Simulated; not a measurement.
# GeNd4O8, a composed functional +U: a self-consistent calculation at fixed positions

Program: an electronic-structure code (development build), plane waves with its own PAW datasets. The cell is a known structure type with other elements put in, at an estimated volume. It was generated, and needn't be a real material.

## Input

Lengths are in Å, energies in eV and positions fractional. Keys for the starting density, mixing and convergence are left out.

```yaml
crystal:
  lattice:
    - [0.0, 3.340466, 0.0]
    - [6.763748, -1.670233, 0.0]
    - [-0.752333, 1.670233, -8.566088]
  atoms:
    - { symbol: Ge, position: [0.0, 0.0, 0.0] }
    - { symbol: Nd, position: [0.7576, 0.1556, 0.6404] }
    - { symbol: Nd, position: [0.2424, 0.8444, 0.3596] }
    - { symbol: Nd, position: [0.4621, 0.6433, 0.7191] }
    - { symbol: Nd, position: [0.5379, 0.3567, 0.2809] }
    - { symbol: O, position: [0.1627, 0.1071, 0.7817] }
    - { symbol: O, position: [0.8373, 0.8929, 0.2183] }
    - { symbol: O, position: [0.6446, 0.8274, 0.5382] }
    - { symbol: O, position: [0.3554, 0.1726, 0.4618] }
    - { symbol: O, position: [0.4403, 0.8068, 0.9262] }
    - { symbol: O, position: [0.5597, 0.1932, 0.0738] }
    - { symbol: O, position: [0.8912, 0.476, 0.6936] }
    - { symbol: O, position: [0.1088, 0.524, 0.3064] }
kpoints:
  mp_grid: { grid: [6, 3, 2], shift: [0.5, 0.0, 0.0] }
magnetization:
  spin_polarized: false
scf:
  occupations: { method: fermi_dirac }
hamiltonian:
  pseudopotentials: { kind: paw }
  xc: { exchange: r2scan, correlation: pbe }
  hubbard:
    projectors: all-electron-ortho-atomic
    sites: [{ species: Nd, l: f, u_eff: 6.37 }]
basis:
  ecutwfc: 500
```

## Result

- Free energy: -38220.9139 eV per cell, -2940.0703 eV per atom (its zero depends on the PAW datasets)
- Energy extrapolated to zero smearing: -38220.7325 eV per cell
- Valence electrons: 118
- k-points at the start of the run: 18 (the crystal's symmetry wasn't imposed)
- Spin: not polarised

Electrons near each atom are the smooth valence density's integral over a sphere (radii in Å: Ge 1.40, Nd 1.40, O 0.95). The spheres may overlap, only waves up to 11 Å⁻¹ are summed, and the values aren't ionic charges.

| Atom | Electrons |
|---|---|
| Ge 1 | 12.81 |
| Nd 2 | 11.93 |
| Nd 3 | 11.93 |
| Nd 4 | 12.30 |
| Nd 5 | 12.30 |
| O 6 | 5.82 |
| O 7 | 5.82 |
| O 8 | 5.88 |
| O 9 | 5.88 |
| O 10 | 5.74 |
| O 11 | 5.74 |
| O 12 | 5.96 |
| O 13 | 5.96 |

Eigenvalues of the Hubbard occupation matrices (for one spin):

- Nd 2 4f: 0.01 0.01 0.01 0.03 0.04 0.42 1.00
- Nd 3 4f: 0.01 0.01 0.01 0.03 0.04 0.42 1.00
- Nd 4 4f: 0.01 0.01 0.01 0.02 0.02 0.47 0.99
- Nd 5 4f: 0.01 0.01 0.01 0.02 0.02 0.47 0.99

Long-wave Fourier components of the smooth valence density, as its integral over the cell times exp(-iG·r), in electrons:

| h k l | d, Å | Re | Im |
|---|---|---|---|
| 0 0 1 | 8.566 | -10.2 | 0.00 |
| 0 1 0 | 6.738 | 18.2 | 0.00 |
| 0 1 -1 | 5.537 | 12.4 | 0.00 |
| 0 1 1 | 5.084 | 9.63 | 0.00 |
| 0 0 2 | 4.283 | -11.5 | 0.00 |
| 0 1 -2 | 3.767 | 35.6 | 0.00 |
| 0 1 2 | 3.479 | 14.2 | 0.00 |
| 0 2 0 | 3.369 | -0.31 | 0.00 |
| 0 2 -1 | 3.233 | -15.8 | 0.00 |
| 1 0 0 | 3.198 | -5.62 | 0.00 |
| 1 -1 1 | 3.198 | -5.62 | 0.00 |
| 1 0 1 | 3.174 | 2.72 | 0.00 |
| 1 -1 0 | 3.174 | 2.72 | 0.00 |
| 0 2 1 | 3.046 | 33.5 | 0.00 |

This state isn't known to be the ground state.
